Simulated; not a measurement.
# NCOH3, PBE: a self-consistent calculation at fixed positions

Program: an electronic-structure code (development build), plane waves with its own PAW datasets. The system is an isolated atom, molecule or cluster in a periodic box.

## Input

Lengths are in Å, energies in eV and positions fractional. Keys for the starting density, mixing and convergence are left out.

```yaml
crystal:
  lattice:
    - [11.148888, 0.0, 0.0]
    - [0.0, 11.439275, 0.0]
    - [0.0, 0.0, 12.046841]
  atoms:
    - { symbol: "N", position: [0.416307583, 0.508483953, 0.545275558] }
    - { symbol: C, position: [0.495301998, 0.483716318, 0.453745115] }
    - { symbol: O, position: [0.472494376, 0.405739583, 0.385276668] }
    - { symbol: H, position: [0.448773271, 0.464230474, 0.614723332] }
    - { symbol: H, position: [0.429374608, 0.594260417, 0.570619219] }
    - { symbol: H, position: [0.583692417, 0.529556581, 0.447768449] }
kpoints:
  mp_grid: { grid: [1, 1, 1], shift: [0.0, 0.0, 0.0] }
magnetization:
  spin_polarized: false
scf:
  occupations: { method: fermi_dirac }
  lower_state_search: "off"
hamiltonian:
  pseudopotentials: { kind: paw }
  xc: pbe
basis:
  ecutwfc: 420
```

## Result

- Free energy: -1249.3196 eV per cell, -208.2199 eV per atom (its zero depends on the PAW datasets)
- Energy extrapolated to zero smearing: -1249.3196 eV per cell
- Valence electrons: 18
- k-points at the start of the run: 1
- Spin: not polarised

Electrons near each atom are the smooth valence density's integral over a sphere (radii in Å: N 1.02, C 1.06, O 0.95, H 0.66). The spheres may overlap, only waves up to 11 Å⁻¹ are summed, and the values aren't ionic charges.

| Atom | Electrons |
|---|---|
| N 1 | 5.43 |
| C 2 | 5.05 |
| O 3 | 5.86 |
| H 4 | 0.90 |
| H 5 | 0.93 |
| H 6 | 0.85 |

Long-wave Fourier components of the smooth valence density, as its integral over the cell times exp(-iG·r), in electrons:

| h k l | d, Å | Re | Im |
|---|---|---|---|
| 0 0 1 | 12.047 | -15.3 | -3.10 |
| 0 1 0 | 11.439 | -16.2 | -3.11 |
| 1 0 0 | 11.149 | -16.3 | -3.92 |
| 0 1 1 | 8.295 | 11.4 | 4.58 |
| 0 1 -1 | 8.295 | 16.3 | -0.19 |
| 1 0 1 | 8.182 | 14.2 | 6.56 |
| 1 0 -1 | 8.182 | 13.3 | 0.22 |
| 1 1 0 | 7.984 | 14.2 | 6.62 |
| 1 -1 0 | 7.984 | 15.1 | 0.52 |
| 1 1 1 | 6.655 | -10.4 | -7.28 |
| 1 1 -1 | 6.655 | -14.0 | -3.28 |
| 1 -1 1 | 6.655 | -15.6 | -3.89 |
| 1 -1 -1 | 6.655 | -9.92 | 2.01 |
| 0 0 2 | 6.023 | 8.71 | 4.11 |

This state isn't known to be the ground state.
